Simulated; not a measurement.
# Rh3Cr3As3, PBE: a self-consistent calculation at fixed positions

Program: an electronic-structure code (development build), plane waves with its own PAW datasets. The cell is strained, with displaced atoms. It was generated, and needn't be a real material.

## Input

Lengths are in Å, energies in eV and positions fractional. Keys for the starting density, mixing and convergence are left out.

```yaml
crystal:
  lattice:
    - [6.366788, 0.068176, 0.048876]
    - [-3.124352, 5.501338, 0.030635]
    - [0.028465, 0.037036, 3.800589]
  atoms:
    - { symbol: Rh, position: [0.247705, 0.009823, 0.07186] }
    - { symbol: Rh, position: [0.757713, 0.751586, 0.982257] }
    - { symbol: Rh, position: [0.954601, 0.254009, 0.018918] }
    - { symbol: Cr, position: [0.563966, 0.995112, 0.568379] }
    - { symbol: Cr, position: [0.412771, 0.384935, 0.568732] }
    - { symbol: Cr, position: [0.983506, 0.586288, 0.538231] }
    - { symbol: As, position: [0.019999, 0.011641, 0.508137] }
    - { symbol: As, position: [0.314243, 0.65229, 0.940358] }
    - { symbol: As, position: [0.633625, 0.326056, 0.053138] }
kpoints:
  mp_grid: { grid: [3, 3, 5], shift: [0.5, 0.0, 0.0] }
magnetization:
  spin_polarized: false
scf:
  occupations: { method: fermi_dirac }
  lower_state_search: "off"
hamiltonian:
  pseudopotentials: { kind: paw }
  xc: pbe
basis:
  ecutwfc: 420
```

## Result

- Free energy: -43909.3850 eV per cell, -4878.8206 eV per atom (its zero depends on the PAW datasets)
- Energy extrapolated to zero smearing: -43909.1378 eV per cell
- Valence electrons: 138
- k-points at the start of the run: 23
- Spin: not polarised

Electrons near each atom are the smooth valence density's integral over a sphere (radii in Å: Rh 1.40, Cr 1.40, As 1.40). The spheres may overlap, only waves up to 11 Å⁻¹ are summed, and the values aren't ionic charges.

| Atom | Electrons |
|---|---|
| Rh 1 | 16.77 |
| Rh 2 | 16.46 |
| Rh 3 | 16.52 |
| Cr 4 | 13.22 |
| Cr 5 | 13.41 |
| Cr 6 | 13.23 |
| As 7 | 14.76 |
| As 8 | 14.42 |
| As 9 | 14.79 |

Long-wave Fourier components of the smooth valence density, as its integral over the cell times exp(-iG·r), in electrons:

| h k l | d, Å | Re | Im |
|---|---|---|---|
| 1 0 0 | 5.569 | 4.58 | -0.12 |
| 0 1 0 | 5.534 | 6.49 | -4.20 |
| 1 -1 0 | 5.468 | 4.02 | -7.39 |
| 0 0 1 | 3.800 | 16.6 | 7.00 |
| 1 1 0 | 3.221 | 6.56 | -1.81 |
| 2 -1 0 | 3.183 | 3.97 | 5.61 |
| 1 0 1 | 3.172 | -2.42 | -0.83 |
| 1 -2 0 | 3.163 | 10.6 | -4.26 |
| 0 1 1 | 3.161 | -12.3 | -5.91 |
| 1 -1 1 | 3.125 | -13.1 | 2.74 |
| 1 -1 -1 | 3.116 | 5.87 | 3.68 |
| 1 0 -1 | 3.106 | -3.66 | 8.87 |
| 0 1 -1 | 3.104 | 2.83 | 5.90 |
| 2 0 0 | 2.784 | 8.92 | 4.51 |

This state isn't known to be the ground state.
